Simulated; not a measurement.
# CNH4, a composed functional: a self-consistent calculation at fixed positions

Program: an electronic-structure code (development build), plane waves with its own PAW datasets. The system is an isolated atom, molecule or cluster in a periodic box.

## Input

Lengths are in Å, energies in eV and positions fractional. Keys for the starting density, mixing and convergence are left out.

```yaml
crystal:
  lattice:
    - [11.281193, 0.0, 0.0]
    - [0.0, 11.738573, 0.0]
    - [0.0, 0.0, 10.572088]
  atoms:
    - { symbol: C, position: [0.545955263, 0.543612009, 0.498633219], spin: 1.0 }
    - { symbol: "N", position: [0.476612868, 0.436403738, 0.491068054] }
    - { symbol: H, position: [0.60404071, 0.541749774, 0.582344279] }
    - { symbol: H, position: [0.486016064, 0.610290589, 0.509403352] }
    - { symbol: H, position: [0.39595929, 0.458812963, 0.469450307] }
    - { symbol: H, position: [0.514548753, 0.389709411, 0.417655721] }
kpoints:
  mp_grid: { grid: [1, 1, 1], shift: [0.0, 0.0, 0.0] }
magnetization:
  spin_polarized: true
scf:
  occupations: { method: gaussian, width: 0.0315 }
hamiltonian:
  pseudopotentials: { kind: paw }
  xc: { exchange: r2scan, correlation: pbe }
basis:
  ecutwfc: 500
```

## Result

- Free energy: -699.4306 eV per cell, -116.5718 eV per atom (its zero depends on the PAW datasets)
- Energy extrapolated to zero smearing: -699.4306 eV per cell
- Valence electrons: 13
- k-points at the start of the run: 1
- Spin: collinear
- Total spin moment of the cell: about 1.0 μB

Electrons near each atom are the smooth valence density's integral over a sphere (radii in Å: C 1.06, N 1.02, H 0.66). The spheres may overlap, only waves up to 11 Å⁻¹ are summed, and the values aren't ionic charges. The spin moments are the program's own, from other spheres that don't overlap.

| Atom | Electrons | Spin moment, μB |
|---|---|---|
| C 1 | 4.33 | 0.15 |
| N 2 | 5.47 | 0.03 |
| H 3 | 0.87 | 0.01 |
| H 4 | 0.96 | 0.00 |
| H 5 | 1.06 | 0.00 |
| H 6 | 0.92 | 0.01 |

Long-wave Fourier components of the smooth valence density, as its integral over the cell times exp(-iG·r), in electrons:

| h k l | d, Å | Re | Im |
|---|---|---|---|
| 0 1 0 | 11.739 | -11.6 | -0.85 |
| 1 0 0 | 11.281 | -12.0 | 0.45 |
| 0 0 1 | 10.572 | -12.2 | -0.34 |
| 1 1 0 | 8.134 | 9.85 | 0.42 |
| 1 -1 0 | 8.134 | 11.4 | -1.32 |
| 0 1 1 | 7.856 | 10.4 | 1.06 |
| 0 1 -1 | 7.856 | 11.4 | 0.54 |
| 1 0 1 | 7.714 | 11.0 | 0.02 |
| 1 0 -1 | 7.714 | 11.6 | -0.74 |
| 1 1 1 | 6.447 | -8.56 | -0.78 |
| 1 1 -1 | 6.447 | -10.0 | -0.11 |
| 1 -1 1 | 6.447 | -10.9 | 0.91 |
| 1 -1 -1 | 6.447 | -10.7 | 1.43 |
| 0 2 0 | 5.869 | 7.93 | 1.41 |

This state isn't known to be the ground state.
